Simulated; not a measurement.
# B2Ir3Er, PBE: a self-consistent calculation at fixed positions

Program: an electronic-structure code (development build), plane waves with its own PAW datasets. The cell is disordered. It was generated, and needn't be a real material.

## Input

Lengths are in Å, energies in eV and positions fractional. Keys for the starting density, mixing and convergence are left out.

```yaml
crystal:
  lattice:
    - [4.27934, 0.36703, -0.495952]
    - [-0.489433, 4.86699, -0.180955]
    - [0.395385, -0.29867, 3.951115]
  atoms:
    - { symbol: B, position: [0.768228, 0.511758, 0.246034] }
    - { symbol: B, position: [0.202404, 0.837485, 0.765541] }
    - { symbol: Ir, position: [0.881605, 0.09346, 0.317772] }
    - { symbol: Ir, position: [0.370883, 0.826623, 0.267946] }
    - { symbol: Ir, position: [0.709508, 0.822018, 0.774403] }
    - { symbol: Er, position: [0.251693, 0.338724, 0.851309] }
kpoints:
  mp_grid: { grid: [4, 4, 5], shift: [0.5, 0.0, 0.5] }
magnetization:
  spin_polarized: false
scf:
  occupations: { method: fermi_dirac }
  lower_state_search: "off"
hamiltonian:
  pseudopotentials: { kind: paw }
  xc: pbe
basis:
  ecutwfc: 420
```

## Result

- Free energy: -48202.9189 eV per cell, -8033.8198 eV per atom (its zero depends on the PAW datasets)
- Energy extrapolated to zero smearing: -48202.6320 eV per cell
- Valence electrons: 79
- k-points at the start of the run: 40
- Spin: not polarised

Electrons near each atom are the smooth valence density's integral over a sphere (radii in Å: B 1.15, Ir 1.40, Er 1.40). The spheres may overlap, only waves up to 11 Å⁻¹ are summed, and the values aren't ionic charges.

| Atom | Electrons |
|---|---|
| B 1 | 2.63 |
| B 2 | 3.27 |
| Ir 3 | 16.40 |
| Ir 4 | 16.64 |
| Ir 5 | 16.53 |
| Er 6 | 20.23 |

Long-wave Fourier components of the smooth valence density, as its integral over the cell times exp(-iG·r), in electrons:

| h k l | d, Å | Re | Im |
|---|---|---|---|
| 0 1 0 | 4.858 | 12.9 | 3.28 |
| 1 0 0 | 4.322 | -1.97 | -5.62 |
| 0 0 1 | 3.952 | 5.71 | 2.34 |
| 0 1 -1 | 3.266 | -12.0 | 7.91 |
| 1 -1 0 | 3.250 | 12.3 | 25.6 |
| 1 1 0 | 3.208 | -8.01 | 0.00 |
| 1 0 -1 | 2.951 | -6.36 | -7.01 |
| 0 1 1 | 2.898 | -3.94 | -16.1 |
| 1 0 1 | 2.883 | 1.10 | -11.1 |
| 1 1 -1 | 2.619 | 3.38 | 31.3 |
| 1 -1 1 | 2.593 | 6.38 | 22.1 |
| 1 -1 -1 | 2.435 | 8.49 | -18.4 |
| 0 2 0 | 2.429 | -11.2 | 17.0 |
| 1 1 1 | 2.380 | -23.8 | -19.4 |

This state isn't known to be the ground state.
